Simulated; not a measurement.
# Rh3Ho3Pb3, PBE: a self-consistent calculation at fixed positions

Program: an electronic-structure code (development build), plane waves with its own PAW datasets. The cell is disordered. It was generated, and needn't be a real material.

## Input

Lengths are in Å, energies in eV and positions fractional. Keys for the starting density, mixing and convergence are left out.

```yaml
crystal:
  lattice:
    - [6.414462, -0.227452, -0.191322]
    - [0.169743, 6.111774, -0.055406]
    - [-1.308936, -0.205239, 5.310621]
  atoms:
    - { symbol: Rh, position: [0.072174, 0.911184, 0.970373] }
    - { symbol: Rh, position: [0.46463, 0.182476, 0.895828] }
    - { symbol: Ho, position: [0.651594, 0.752976, 0.027887] }
    - { symbol: Ho, position: [0.144926, 0.510851, 0.684611] }
    - { symbol: Ho, position: [0.400999, 0.868954, 0.455526] }
    - { symbol: Pb, position: [0.869647, 0.333189, 0.986561] }
    - { symbol: Pb, position: [0.914786, 0.089855, 0.393957] }
    - { symbol: Pb, position: [0.668647, 0.470073, 0.49303] }
    - { symbol: Rh, position: [0.278479, 0.300476, 0.257148] }
kpoints:
  mp_grid: { grid: [3, 3, 4], shift: [0.0, 0.5, 0.0] }
magnetization:
  spin_polarized: false
scf:
  occupations: { method: fermi_dirac }
  lower_state_search: "off"
hamiltonian:
  pseudopotentials: { kind: paw }
  xc: pbe
basis:
  ecutwfc: 420
```

## Result

- Free energy: -88878.0544 eV per cell, -9875.3394 eV per atom (its zero depends on the PAW datasets)
- Energy extrapolated to zero smearing: -88877.0245 eV per cell
- Valence electrons: 156
- k-points at the start of the run: 19
- Spin: not polarised

Electrons near each atom are the smooth valence density's integral over a sphere (radii in Å: Rh 1.40, Ho 1.40, Pb 1.40). The spheres may overlap, only waves up to 11 Å⁻¹ are summed, and the values aren't ionic charges.

| Atom | Electrons |
|---|---|
| Rh 1 | 16.07 |
| Rh 2 | 16.15 |
| Ho 3 | 19.08 |
| Ho 4 | 19.07 |
| Ho 5 | 19.04 |
| Pb 6 | 12.37 |
| Pb 7 | 12.23 |
| Pb 8 | 12.30 |
| Rh 9 | 16.26 |

Long-wave Fourier components of the smooth valence density, as its integral over the cell times exp(-iG·r), in electrons:

| h k l | d, Å | Re | Im |
|---|---|---|---|
| 1 0 0 | 6.188 | -5.82 | -10.3 |
| 0 1 0 | 6.104 | 1.33 | -5.59 |
| 0 0 1 | 5.267 | 9.76 | -1.13 |
| 1 0 -1 | 4.674 | 1.91 | 8.11 |
| 1 -1 0 | 4.395 | 1.93 | 4.31 |
| 1 1 0 | 4.298 | -12.1 | -10.9 |
| 0 1 -1 | 4.105 | 13.9 | 13.0 |
| 0 1 1 | 3.880 | 5.88 | -13.4 |
| 1 1 -1 | 3.773 | 6.73 | 10.7 |
| 1 -1 -1 | 3.652 | 12.2 | 8.90 |
| 1 0 1 | 3.568 | 9.07 | 20.1 |
| 1 -1 1 | 3.152 | 25.0 | -34.1 |
| 2 0 0 | 3.094 | 2.00 | -5.55 |
| 0 2 0 | 3.052 | -5.69 | 23.0 |

This state isn't known to be the ground state.
